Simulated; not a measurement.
# TlClO4, a composed functional: a self-consistent calculation at fixed positions

Program: an electronic-structure code (development build), plane waves with its own PAW datasets. The cell matches entry 1010570 of the Crystallography Open Database, at 1.027 times its volume per atom.

## Input

Lengths are in Å, energies in eV and positions fractional. Keys for the starting density, mixing and convergence are left out.

```yaml
crystal:
  lattice:
    - [0.0, 3.83943, 3.83943]
    - [3.83943, 0.0, 3.83943]
    - [3.83943, 3.83943, 0.0]
  atoms:
    - { symbol: Tl, position: [0.5, 0.5, 0.5] }
    - { symbol: Cl, position: [0.0, 0.0, 0.0] }
    - { symbol: O, position: [0.127, 0.127, 0.127] }
    - { symbol: O, position: [0.619, 0.127, 0.127] }
    - { symbol: O, position: [0.127, 0.127, 0.619] }
    - { symbol: O, position: [0.127, 0.619, 0.127] }
kpoints:
  mp_grid: { grid: [2, 2, 2], shift: [0, 0, 0] }
magnetization:
  spin_polarized: false
scf:
  occupations: { method: fermi_dirac }
hamiltonian:
  pseudopotentials: { kind: paw }
  xc: { preset: r2scan0, exx: 0.292 }
basis:
  ecutwfc: 500
```

## Result

The hybrid ran on the mesh above. Its free energy and density were then corrected to a 4×4×4 mesh, by adding the change that an r2SCAN run showed between the two meshes.

- Free energy: -14797.9140 eV per cell, -2466.3190 eV per atom (its zero depends on the PAW datasets)
- Valence electrons: 44
- k-points at the start of the run: 3
- Spin: not polarised

Electrons near each atom are the smooth valence density's integral over a sphere (radii in Å: Tl 1.40, Cl 1.28, O 0.95). The spheres may overlap, only waves up to 11 Å⁻¹ are summed, and the values aren't ionic charges.

| Atom | Electrons |
|---|---|
| Tl 1 | 11.08 |
| Cl 2 | 7.39 |
| O 3 | 5.54 |
| O 4 | 5.54 |
| O 5 | 5.54 |
| O 6 | 5.54 |

Long-wave Fourier components of the smooth valence density, as its integral over the cell times exp(-iG·r), in electrons:

| h k l | d, Å | Re | Im |
|---|---|---|---|
| 0 0 1 | 4.433 | 2.31 | -7.69 |
| 0 1 0 | 4.433 | 2.31 | -7.69 |
| 1 0 0 | 4.433 | 2.31 | -7.69 |
| 1 1 1 | 4.433 | 2.31 | 7.69 |
| 0 1 1 | 3.839 | 12.2 | 0.00 |
| 1 0 1 | 3.839 | 12.2 | 0.00 |
| 1 1 0 | 3.839 | 12.2 | 0.00 |
| 0 1 -1 | 2.715 | 8.54 | 0.00 |
| 1 0 -1 | 2.715 | 8.54 | 0.00 |
| 1 1 2 | 2.715 | 8.54 | 0.00 |
| 1 2 1 | 2.715 | 8.54 | 0.00 |
| 1 -1 0 | 2.715 | 8.54 | 0.00 |
| 2 1 1 | 2.715 | 8.54 | 0.00 |
| 0 1 2 | 2.315 | -8.24 | -5.08 |

This state isn't known to be the ground state.
